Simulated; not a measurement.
# NdBr3Cs, r2SCAN: a self-consistent calculation at fixed positions

Program: an electronic-structure code (development build), plane waves with its own PAW datasets. The cell is a known structure type with other elements put in, at an estimated volume. It was generated, and needn't be a real material.

## Input

Lengths are in Å, energies in eV and positions fractional. Keys for the starting density, mixing and convergence are left out.

```yaml
crystal:
  lattice:
    - [6.19743672, 0.0, 0.0]
    - [0.0, 6.19743672, 0.0]
    - [0.0, 0.0, 6.19743672]
  atoms:
    - { symbol: Nd, position: [0.0, 0.0, 0.0], spin: 4.0 }
    - { symbol: Br, position: [0.5, 0.0, 0.0] }
    - { symbol: Br, position: [0.0, 0.5, 0.0] }
    - { symbol: Br, position: [0.0, 0.0, 0.5] }
    - { symbol: Cs, position: [0.5, 0.5, 0.5] }
kpoints:
  mp_grid: { grid: [3, 3, 3], shift: [0.5, 0.5, 0.5] }
magnetization:
  spin_polarized: true
scf:
  occupations: { method: fermi_dirac, width: 0.0675 }
hamiltonian:
  pseudopotentials: { kind: paw }
  xc: r2scan
basis:
  ecutwfc: 500
```

## Result

- Free energy: -21420.4825 eV per cell, -4284.0965 eV per atom (its zero depends on the PAW datasets)
- Energy extrapolated to zero smearing: -21420.4791 eV per cell
- Valence electrons: 44
- k-points at the start of the run: 14 (the crystal's symmetry wasn't imposed)
- Spin: collinear
- Total spin moment of the cell: about 4.0 μB

Electrons near each atom are the smooth valence density's integral over a sphere (radii in Å: Nd 1.40, Br 1.40, Cs 1.40). The spheres may overlap, only waves up to 11 Å⁻¹ are summed, and the values aren't ionic charges. The spin moments are the program's own, from other spheres that don't overlap.

| Atom | Electrons | Spin moment, μB |
|---|---|---|
| Nd 1 | 11.60 | 3.86 |
| Br 2 | 6.11 | -0.01 |
| Br 3 | 6.11 | -0.01 |
| Br 4 | 6.11 | -0.01 |
| Cs 5 | 6.66 | 0.00 |

Long-wave Fourier components of the smooth valence density, as its integral over the cell times exp(-iG·r), in electrons:

| h k l | d, Å | Re | Im |
|---|---|---|---|
| 0 0 1 | 6.197 | 10.5 | 0.00 |
| 0 1 0 | 6.197 | 10.5 | 0.00 |
| 1 0 0 | 6.197 | 10.5 | 0.00 |
| 0 1 1 | 4.382 | 9.73 | 0.00 |
| 0 1 -1 | 4.382 | 9.73 | 0.00 |
| 1 0 1 | 4.382 | 9.73 | 0.00 |
| 1 0 -1 | 4.382 | 9.73 | 0.00 |
| 1 1 0 | 4.382 | 9.73 | 0.00 |
| 1 -1 0 | 4.382 | 9.73 | 0.00 |
| 1 1 1 | 3.578 | -7.41 | 0.00 |
| 1 1 -1 | 3.578 | -7.40 | 0.00 |
| 1 -1 1 | 3.578 | -7.40 | 0.00 |
| 1 -1 -1 | 3.578 | -7.40 | 0.00 |
| 0 0 2 | 3.099 | 19.5 | 0.00 |

This state isn't known to be the ground state. An open f shell has many self-consistent states, and a run often ends in a higher one.
